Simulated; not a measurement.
# Se2Cd4O4, a composed functional: a self-consistent calculation at fixed positions

Program: an electronic-structure code (development build), plane waves with its own PAW datasets. The cell is a known structure type with other elements put in, at an estimated volume. It was generated, and needn't be a real material.

## Input

Lengths are in Å, energies in eV and positions fractional. Keys for the starting density, mixing and convergence are left out.

```yaml
crystal:
  lattice:
    - [0.0, 6.502541, 0.0]
    - [5.936309, 0.0, 0.0]
    - [2.968154, 3.251271, -4.815663]
  atoms:
    - { symbol: Se, position: [0.359, 0.109, 0.782] }
    - { symbol: Se, position: [0.641, 0.891, 0.218] }
    - { symbol: Cd, position: [0.5, 0.5, 0.0] }
    - { symbol: Cd, position: [0.0, 0.5, 0.0] }
    - { symbol: O, position: [0.834, 0.298, 0.404] }
    - { symbol: O, position: [0.262, 0.298, 0.404] }
    - { symbol: O, position: [0.166, 0.702, 0.596] }
    - { symbol: O, position: [0.738, 0.702, 0.596] }
    - { symbol: Cd, position: [0.0, 0.0, 0.5] }
    - { symbol: Cd, position: [0.0, 0.5, 0.5] }
kpoints:
  mp_grid: { grid: [4, 4, 4], shift: [0.0, 0.0, 0.0] }
magnetization:
  spin_polarized: false
scf:
  occupations: { method: fermi_dirac }
  lower_state_search: "off"
hamiltonian:
  pseudopotentials: { kind: paw }
  xc: { exchange: { rpw86: 0.83, b88: 0.17 }, correlation: pbe }
basis:
  ecutwfc: 420
```

## Result

- Free energy: -46465.5211 eV per cell, -4646.5521 eV per atom (its zero depends on the PAW datasets)
- Energy extrapolated to zero smearing: -46465.4261 eV per cell
- Valence electrons: 136
- k-points at the start of the run: 18
- Spin: not polarised

Electrons near each atom are the smooth valence density's integral over a sphere (radii in Å: Se 1.40, Cd 1.40, O 0.95). The spheres may overlap, only waves up to 11 Å⁻¹ are summed, and the values aren't ionic charges.

| Atom | Electrons |
|---|---|
| Se 1 | 14.54 |
| Se 2 | 14.54 |
| Cd 3 | 19.03 |
| Cd 4 | 19.03 |
| O 5 | 5.66 |
| O 6 | 5.66 |
| O 7 | 5.66 |
| O 8 | 5.66 |
| Cd 9 | 19.12 |
| Cd 10 | 19.12 |

Long-wave Fourier components of the smooth valence density, as its integral over the cell times exp(-iG·r), in electrons:

| h k l | d, Å | Re | Im |
|---|---|---|---|
| 1 0 0 | 5.389 | 21.6 | 0.00 |
| 1 0 1 | 5.389 | -21.6 | 0.00 |
| 0 1 0 | 5.053 | -19.2 | 0.00 |
| 0 1 1 | 5.053 | -19.2 | 0.00 |
| 0 0 1 | 4.816 | -12.6 | 0.00 |
| 2 0 1 | 3.251 | -5.87 | 0.00 |
| 1 1 0 | 3.242 | -24.6 | 0.00 |
| 1 -1 -1 | 3.242 | -24.6 | 0.00 |
| 1 -1 1 | 3.242 | 24.6 | 0.00 |
| 1 1 2 | 3.242 | 24.6 | 0.00 |
| 0 2 1 | 2.968 | 38.7 | 0.00 |
| 1 0 -1 | 2.879 | -47.4 | 0.00 |
| 1 0 2 | 2.879 | 47.4 | 0.00 |
| 0 1 2 | 2.824 | -21.7 | 0.00 |

This state isn't known to be the ground state.
